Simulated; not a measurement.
# Ru2TbGe2, PBE with spin-orbit coupling: a self-consistent calculation at fixed positions

Program: an electronic-structure code (development build), plane waves with its own PAW datasets. The cell is strained, with displaced atoms. It was generated, and needn't be a real material.

## Input

Lengths are in Å, energies in eV and positions fractional. Keys for the starting density, mixing and convergence are left out.

```yaml
crystal:
  lattice:
    - [0.080467, 4.221497, -0.067846]
    - [4.385641, 0.080467, -0.045522]
    - [2.286325, 2.230377, -5.004141]
  atoms:
    - { symbol: Ru, position: [0.663962, 0.268683, 0.539652], spin: 2, spin_axis: [0.38512, 0.3757, -0.84293] }
    - { symbol: Ru, position: [0.319447, 0.672536, 0.540425], spin: 2, spin_axis: [0.38512, 0.3757, -0.84293] }
    - { symbol: Tb, position: [0.033352, 0.998793, 0.973827], spin: 6, spin_axis: [0.38512, 0.3757, -0.84293] }
    - { symbol: Ge, position: [0.420019, 0.407769, 0.229184] }
    - { symbol: Ge, position: [0.649916, 0.650627, 0.713297] }
kpoints:
  mp_grid: { grid: [5, 5, 4], shift: [0.5, 0.0, 0.5] }
magnetization:
  noncollinear: true
  spin_orbit: true
scf:
  occupations: { method: fermi_dirac, width: 0.0422 }
hamiltonian:
  pseudopotentials: { kind: paw_fr }
  xc: pbe
basis:
  ecutwfc: 420
```

## Result

- Free energy: -30304.2296 eV per cell, -6060.8459 eV per atom (its zero depends on the PAW datasets)
- Energy extrapolated to zero smearing: -30304.2014 eV per cell
- Valence electrons: 79
- k-points at the start of the run: 100
- Spin: spinor wavefunctions
- Total spin moment of the cell: about (-2.0, -3.0, -4.6) μB

Electrons near each atom are the smooth valence density's integral over a sphere (radii in Å: Ru 1.40, Tb 1.40, Ge 1.40). The spheres may overlap, only waves up to 11 Å⁻¹ are summed, and the values aren't ionic charges. The spin moments are the program's own, under a smooth weight round each atom that overlaps its neighbours', so an atom can show some of a neighbour's spin and they needn't add up to the total.

| Atom | Electrons | Spin moment (x, y, z), μB |
|---|---|---|
| Ru 1 | 15.66 | -0.01, -0.02, -0.03 |
| Ru 2 | 15.87 | -0.01, -0.01, -0.02 |
| Tb 3 | 16.75 | -1.89, -2.81, -4.41 |
| Ge 4 | 13.24 | 0.00, 0.00, 0.01 |
| Ge 5 | 14.16 | 0.00, 0.00, 0.00 |

Long-wave Fourier components of the smooth valence density, as its integral over the cell times exp(-iG·r), in electrons:

| h k l | d, Å | Re | Im |
|---|---|---|---|
| 0 0 1 | 4.945 | -11.6 | 8.90 |
| 0 1 1 | 4.037 | 6.21 | 1.96 |
| 0 1 0 | 3.977 | -8.93 | 1.73 |
| 1 0 1 | 3.925 | 11.0 | -2.30 |
| 1 0 0 | 3.836 | -13.7 | 0.14 |
| 1 1 1 | 3.097 | 11.2 | -4.44 |
| 1 -1 0 | 2.985 | 17.0 | -1.36 |
| 1 1 2 | 2.670 | 23.3 | -2.99 |
| 0 1 2 | 2.660 | 19.0 | 7.56 |
| 1 0 2 | 2.638 | 17.3 | 6.87 |
| 0 1 -1 | 2.609 | 26.7 | -4.04 |
| 1 1 0 | 2.581 | 27.1 | 1.17 |
| 1 -1 1 | 2.565 | 19.1 | -5.06 |
| 1 0 -1 | 2.558 | 27.9 | -6.11 |

This state isn't known to be the ground state. An open f shell has many self-consistent states, and a run often ends in a higher one.
